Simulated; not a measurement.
# SnMnF6, PBE +U: a self-consistent calculation at fixed positions

Program: an electronic-structure code (development build), plane waves with its own PAW datasets. The cell is strained, with displaced atoms. It was generated, and needn't be a real material.

## Input

Lengths are in Å, energies in eV and positions fractional. Keys for the starting density, mixing and convergence are left out.

```yaml
crystal:
  lattice:
    - [2.71473, 4.76253, -0.002399]
    - [-2.764396, 4.791205, -0.039835]
    - [0.049161, -3.205816, 4.801861]
  atoms:
    - { symbol: Sn, position: [0.006855, 0.99078, 0.986548] }
    - { symbol: Mn, position: [0.509344, 0.50616, 0.497739] }
    - { symbol: F, position: [0.430957, 0.794617, 0.242974] }
    - { symbol: F, position: [0.994621, 0.428267, 0.217013] }
    - { symbol: F, position: [0.820182, 0.011987, 0.256525] }
    - { symbol: F, position: [0.606353, 0.177674, 0.787423] }
    - { symbol: F, position: [0.022232, 0.556194, 0.757652] }
    - { symbol: F, position: [0.168424, 0.982675, 0.743315] }
kpoints:
  mp_grid: { grid: [4, 4, 4], shift: [0.0, 0.5, 0.0] }
magnetization:
  spin_polarized: true
scf:
  occupations: { method: gaussian, width: 0.049 }
hamiltonian:
  pseudopotentials: { kind: paw }
  xc: pbe
  hubbard:
    projectors: all-electron-atomic
    sites: [{ species: Mn, l: d, u_eff: 2.34 }]
basis:
  ecutwfc: 420
```

## Result

- Free energy: -14773.1032 eV per cell, -1846.6379 eV per atom (its zero depends on the PAW datasets)
- Energy extrapolated to zero smearing: -14773.1032 eV per cell
- Valence electrons: 71
- k-points at the start of the run: 32
- Spin: collinear
- Total spin moment of the cell: about 5.0 μB

Electrons near each atom are the smooth valence density's integral over a sphere (radii in Å: Sn 1.40, Mn 1.40, F 0.96). The spheres may overlap, only waves up to 11 Å⁻¹ are summed, and the values aren't ionic charges. The spin moments are the program's own, from other spheres that don't overlap.

| Atom | Electrons | Spin moment, μB |
|---|---|---|
| Sn 1 | 12.53 | 0.00 |
| Mn 2 | 13.22 | 4.55 |
| F 3 | 6.65 | 0.01 |
| F 4 | 6.65 | 0.00 |
| F 5 | 6.64 | 0.01 |
| F 6 | 6.72 | 0.00 |
| F 7 | 6.65 | 0.01 |
| F 8 | 6.70 | 0.00 |

Eigenvalues of the Hubbard occupation matrices (spin up; spin down):

- Mn 2 3d: 1.00 1.00 1.00 1.00 1.00; 0.01 0.02 0.02 0.06 0.07

Long-wave Fourier components of the smooth valence density, as its integral over the cell times exp(-iG·r), in electrons:

| h k l | d, Å | Re | Im |
|---|---|---|---|
| 0 0 1 | 4.787 | 1.16 | 0.61 |
| 1 1 -1 | 4.544 | 4.51 | 0.54 |
| 0 1 0 | 4.508 | 3.75 | 1.09 |
| 1 0 0 | 4.504 | 6.02 | 1.09 |
| 0 1 -1 | 4.005 | 14.5 | -2.94 |
| 1 1 0 | 3.961 | 19.0 | -0.64 |
| 1 0 -1 | 3.938 | 15.2 | -2.62 |
| 1 1 -2 | 2.882 | 23.8 | -4.26 |
| 1 0 1 | 2.870 | 22.6 | 1.73 |
| 0 1 1 | 2.847 | 21.1 | 0.05 |
| 1 2 -1 | 2.765 | 4.71 | -1.38 |
| 2 1 -1 | 2.741 | 4.07 | -3.44 |
| 1 -1 0 | 2.739 | 2.99 | 1.82 |
| 0 1 -2 | 2.479 | -8.23 | -2.98 |

This state isn't known to be the ground state.
